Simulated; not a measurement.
# F5TiK2, r2SCAN: a self-consistent calculation at fixed positions

Program: an electronic-structure code (development build), plane waves with its own PAW datasets. The cell is a crystal's, with a point defect. It was generated, and needn't be a real material.

## Input

Lengths are in Å, energies in eV and positions fractional. Keys for the starting density, mixing and convergence are left out.

```yaml
crystal:
  lattice:
    - [5.791187, -0.191451, 0.043762]
    - [-3.061395, 5.090432, 0.069417]
    - [0.035653, 0.085887, 4.62005]
  atoms:
    - { symbol: F, position: [0.148676, 0.878375, 0.208608] }
    - { symbol: F, position: [0.122471, 0.241306, 0.29379] }
    - { symbol: F, position: [0.83127, 0.185539, 0.739158] }
    - { symbol: F, position: [0.284333, 0.14577, 0.745343] }
    - { symbol: F, position: [0.821339, 0.692558, 0.764243] }
    - { symbol: Ti, position: [0.976465, 0.956738, 0.981712] }
    - { symbol: K, position: [0.368205, 0.695185, 0.693754] }
    - { symbol: K, position: [0.698803, 0.381665, 0.32364] }
kpoints:
  mp_grid: { grid: [4, 4, 4], shift: [0.0, 0.0, 0.5] }
magnetization:
  spin_polarized: false
scf:
  occupations: { method: fermi_dirac, width: 0.0144 }
  lower_state_search: "off"
hamiltonian:
  pseudopotentials: { kind: paw }
  xc: r2scan
total_charge: 1
basis:
  ecutwfc: 500
```

## Result

- Free energy: -9652.7995 eV per cell, -1206.5999 eV per atom (its zero depends on the PAW datasets)
- Energy extrapolated to zero smearing: -9652.7995 eV per cell
- Valence electrons: 64
- k-points at the start of the run: 32
- Spin: not polarised

Electrons near each atom are the smooth valence density's integral over a sphere (radii in Å: F 0.96, Ti 1.40, K 1.40). The spheres may overlap, only waves up to 11 Å⁻¹ are summed, and the values aren't ionic charges.

| Atom | Electrons |
|---|---|
| F 1 | 6.80 |
| F 2 | 6.68 |
| F 3 | 6.66 |
| F 4 | 6.70 |
| F 5 | 6.80 |
| Ti 6 | 12.63 |
| K 7 | 7.79 |
| K 8 | 7.81 |

Long-wave Fourier components of the smooth valence density, as its integral over the cell times exp(-iG·r), in electrons:

| h k l | d, Å | Re | Im |
|---|---|---|---|
| 1 -1 0 | 5.152 | 11.8 | -7.84 |
| 0 1 0 | 4.984 | 10.8 | -3.16 |
| 1 0 0 | 4.862 | 15.5 | -1.83 |
| 0 0 1 | 4.617 | 3.42 | 8.28 |
| 0 1 1 | 3.453 | 4.52 | 7.86 |
| 1 -1 -1 | 3.446 | 15.7 | -4.86 |
| 1 -1 1 | 3.431 | 1.63 | -2.37 |
| 1 0 1 | 3.404 | 4.75 | -4.14 |
| 0 1 -1 | 3.325 | 15.9 | 3.11 |
| 1 0 -1 | 3.295 | 14.0 | 4.69 |
| 1 -2 0 | 2.967 | 3.28 | -2.46 |
| 2 -1 0 | 2.890 | 12.3 | -6.04 |
| 1 1 0 | 2.801 | 11.7 | -8.64 |
| 2 -2 0 | 2.576 | -6.13 | -10.5 |

This state isn't known to be the ground state.
